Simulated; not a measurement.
# K16F15N, r2SCAN: a self-consistent calculation at fixed positions

Program: an electronic-structure code (development build), plane waves with its own PAW datasets. The cell is a crystal's, with a point defect. It was generated, and needn't be a real material.

## Input

Lengths are in Å, energies in eV and positions fractional. Keys for the starting density, mixing and convergence are left out.

```yaml
crystal:
  lattice:
    - [-5.40013033, 5.40013033, 5.40013033]
    - [5.40013033, -5.40013033, 5.40013033]
    - [5.40013033, 5.40013033, -5.40013033]
  atoms:
    - { symbol: K, position: [0.0, 0.0, 0.0] }
    - { symbol: K, position: [0.0, 0.25, 0.75] }
    - { symbol: K, position: [0.0, 0.5, 0.5] }
    - { symbol: K, position: [0.0, 0.75, 0.25] }
    - { symbol: K, position: [0.25, 0.0, 0.75] }
    - { symbol: K, position: [0.25, 0.25, 0.5] }
    - { symbol: K, position: [0.25, 0.5, 0.25] }
    - { symbol: K, position: [0.25, 0.75, 0.0] }
    - { symbol: K, position: [0.5, 0.0, 0.5] }
    - { symbol: K, position: [0.5, 0.25, 0.25] }
    - { symbol: K, position: [0.5, 0.5, 0.0] }
    - { symbol: K, position: [0.5, 0.75, 0.75] }
    - { symbol: K, position: [0.75, 0.0, 0.25] }
    - { symbol: K, position: [0.75, 0.25, 0.0] }
    - { symbol: K, position: [0.75, 0.5, 0.75] }
    - { symbol: K, position: [0.75, 0.75, 0.5] }
    - { symbol: F, position: [0.5, 0.5, 0.5] }
    - { symbol: F, position: [0.5, 0.75, 0.25] }
    - { symbol: F, position: [0.5, 0.0, 0.0] }
    - { symbol: F, position: [0.5, 0.25, 0.75] }
    - { symbol: F, position: [0.75, 0.5, 0.25] }
    - { symbol: F, position: [0.75, 0.75, 0.0] }
    - { symbol: F, position: [0.75, 0.0, 0.75] }
    - { symbol: F, position: [0.75, 0.25, 0.5] }
    - { symbol: F, position: [0.0, 0.5, 0.0] }
    - { symbol: F, position: [0.0, 0.75, 0.75] }
    - { symbol: F, position: [0.0, 0.0, 0.5] }
    - { symbol: F, position: [0.0, 0.25, 0.25] }
    - { symbol: F, position: [0.25, 0.5, 0.75] }
    - { symbol: F, position: [0.25, 0.75, 0.5] }
    - { symbol: F, position: [0.25, 0.0, 0.25] }
    - { symbol: "N", position: [0.25, 0.25, 0.0], spin: 2.0 }
kpoints:
  mp_grid: { grid: [3, 3, 3], shift: [0.5, 0.5, 0.5] }
magnetization:
  spin_polarized: true
scf:
  occupations: { method: fermi_dirac, width: 0.0558 }
hamiltonian:
  pseudopotentials: { kind: paw }
  xc: r2scan
basis:
  ecutwfc: 500
```

## Result

- Free energy: -37252.4267 eV per cell, -1164.1383 eV per atom (its zero depends on the PAW datasets)
- Energy extrapolated to zero smearing: -37252.4267 eV per cell
- Valence electrons: 254
- k-points at the start of the run: 14 (the crystal's symmetry wasn't imposed)
- Spin: collinear

Electrons near each atom are the smooth valence density's integral over a sphere (radii in Å: K 1.40, F 0.96, N 1.02). The spheres may overlap, only waves up to 11 Å⁻¹ are summed, and the values aren't ionic charges. The spin moments are the program's own, from other spheres that don't overlap.

| Atom | Electrons | Spin moment, μB |
|---|---|---|
| K 1 | 7.88 | 0.00 |
| K 2 | 7.86 | 0.01 |
| K 3 | 7.86 | 0.00 |
| K 4 | 7.86 | 0.00 |
| K 5 | 7.86 | 0.01 |
| K 6 | 7.86 | 0.00 |
| K 7 | 7.86 | 0.01 |
| K 8 | 7.86 | 0.00 |
| K 9 | 7.86 | 0.00 |
| K 10 | 7.86 | 0.01 |
| K 11 | 7.88 | 0.00 |
| K 12 | 7.86 | 0.00 |
| K 13 | 7.86 | 0.00 |
| K 14 | 7.86 | 0.00 |
| K 15 | 7.86 | 0.00 |
| K 16 | 7.86 | 0.00 |
| F 17 | 6.71 | 0.00 |
| F 18 | 6.71 | 0.00 |
| F 19 | 6.71 | 0.00 |
| F 20 | 6.71 | 0.00 |
| F 21 | 6.71 | 0.00 |
| F 22 | 6.71 | 0.00 |
| F 23 | 6.71 | 0.00 |
| F 24 | 6.71 | 0.00 |
| F 25 | 6.71 | 0.00 |
| F 26 | 6.71 | 0.00 |
| F 27 | 6.71 | 0.00 |
| F 28 | 6.71 | 0.00 |
| F 29 | 6.71 | 0.00 |
| F 30 | 6.71 | 0.00 |
| F 31 | 6.71 | 0.00 |
| N 32 | 4.40 | 1.69 |

Long-wave Fourier components of the smooth valence density, as its integral over the cell times exp(-iG·r), in electrons:

| h k l | d, Å | Re | Im |
|---|---|---|---|
| 1 0 -1 | 7.637 | 0.00 | 2.11 |
| 1 -1 0 | 7.637 | -2.04 | 0.00 |
| 0 0 1 | 7.637 | -2.04 | 0.00 |
| 0 1 0 | 7.637 | 0.00 | 2.11 |
| 0 1 -1 | 7.637 | 0.00 | 2.11 |
| 1 0 0 | 7.637 | 0.00 | 2.11 |
| 1 -1 -1 | 5.400 | -2.08 | 0.00 |
| 1 1 -1 | 5.400 | 2.28 | 0.00 |
| 1 -1 1 | 5.400 | -2.08 | 0.00 |
| 2 -1 -1 | 4.409 | 0.00 | 2.15 |
| 1 1 -2 | 4.409 | 2.26 | 0.00 |
| 2 0 -1 | 4.409 | 2.26 | 0.00 |
| 2 -1 0 | 4.409 | 0.00 | 2.15 |
| 0 1 1 | 4.409 | 0.00 | 2.15 |

This state isn't known to be the ground state.
